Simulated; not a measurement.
# Ni2SrSb2, PBE with spin-orbit coupling: a self-consistent calculation at fixed positions

Program: an electronic-structure code (development build), plane waves with its own PAW datasets. The cell matches entry 1538260 of the Crystallography Open Database, at 1.024 times its volume per atom.

## Input

Lengths are in Å, energies in eV and positions fractional. Keys for the starting density, mixing and convergence are left out.

```yaml
crystal:
  lattice:
    - [0.0, 4.454638, 0.0]
    - [4.454638, 0.0, 0.0]
    - [2.227319, 2.227319, -5.381344]
  atoms:
    - { symbol: Ni, position: [0.75, 0.25, 0.5], spin: 2, spin_axis: [0.3572, 0.3572, -0.86302] }
    - { symbol: Ni, position: [0.25, 0.75, 0.5], spin: 2, spin_axis: [0.3572, 0.3572, -0.86302] }
    - { symbol: Sr, position: [0.0, 0.0, 0.0] }
    - { symbol: Sb, position: [0.375, 0.375, 0.25] }
    - { symbol: Sb, position: [0.625, 0.625, 0.75] }
kpoints:
  mp_grid: { grid: [5, 5, 4], shift: [0.0, 0.0, 0.0] }
magnetization:
  noncollinear: true
  spin_orbit: true
scf:
  occupations: { method: fermi_dirac }
hamiltonian:
  pseudopotentials: { kind: paw_fr }
  xc: pbe
basis:
  ecutwfc: 420
```

## Result

- Free energy: -28200.9476 eV per cell, -5640.1895 eV per atom (its zero depends on the PAW datasets)
- Energy extrapolated to zero smearing: -28200.8956 eV per cell
- Valence electrons: 76
- k-points at the start of the run: 33
- Spin: spinor wavefunctions, with every site's spin moment under 0.01 μB

Electrons near each atom are the smooth valence density's integral over a sphere (radii in Å: Ni 1.38, Sr 1.40, Sb 1.40). The spheres may overlap, only waves up to 11 Å⁻¹ are summed, and the values aren't ionic charges.

| Atom | Electrons |
|---|---|
| Ni 1 | 17.59 |
| Ni 2 | 17.59 |
| Sr 3 | 8.04 |
| Sb 4 | 13.35 |
| Sb 5 | 13.35 |

Long-wave Fourier components of the smooth valence density, as the integral over the cell of the density times exp(-iG·r), in electrons:

| h k l | d, Å | Re | Im |
|---|---|---|---|
| 0 0 1 | 5.381 | -25.3 | 0.00 |
| 0 1 0 | 4.116 | -9.30 | 0.00 |
| 0 1 1 | 4.116 | -9.30 | 0.00 |
| 1 0 0 | 4.116 | -9.30 | 0.00 |
| 1 0 1 | 4.116 | -9.30 | 0.00 |
| 1 1 1 | 3.150 | -4.62 | 0.00 |
| 1 -1 0 | 3.150 | -4.62 | 0.00 |
| 0 1 2 | 2.794 | 16.0 | 0.00 |
| 0 1 -1 | 2.794 | 16.0 | 0.00 |
| 1 0 2 | 2.794 | 16.0 | 0.00 |
| 1 0 -1 | 2.794 | 16.0 | 0.00 |
| 1 1 0 | 2.718 | 30.0 | 0.00 |
| 1 1 2 | 2.718 | 30.0 | 0.00 |
| 1 -1 1 | 2.718 | 30.0 | 0.00 |

This state isn't known to be the ground state.
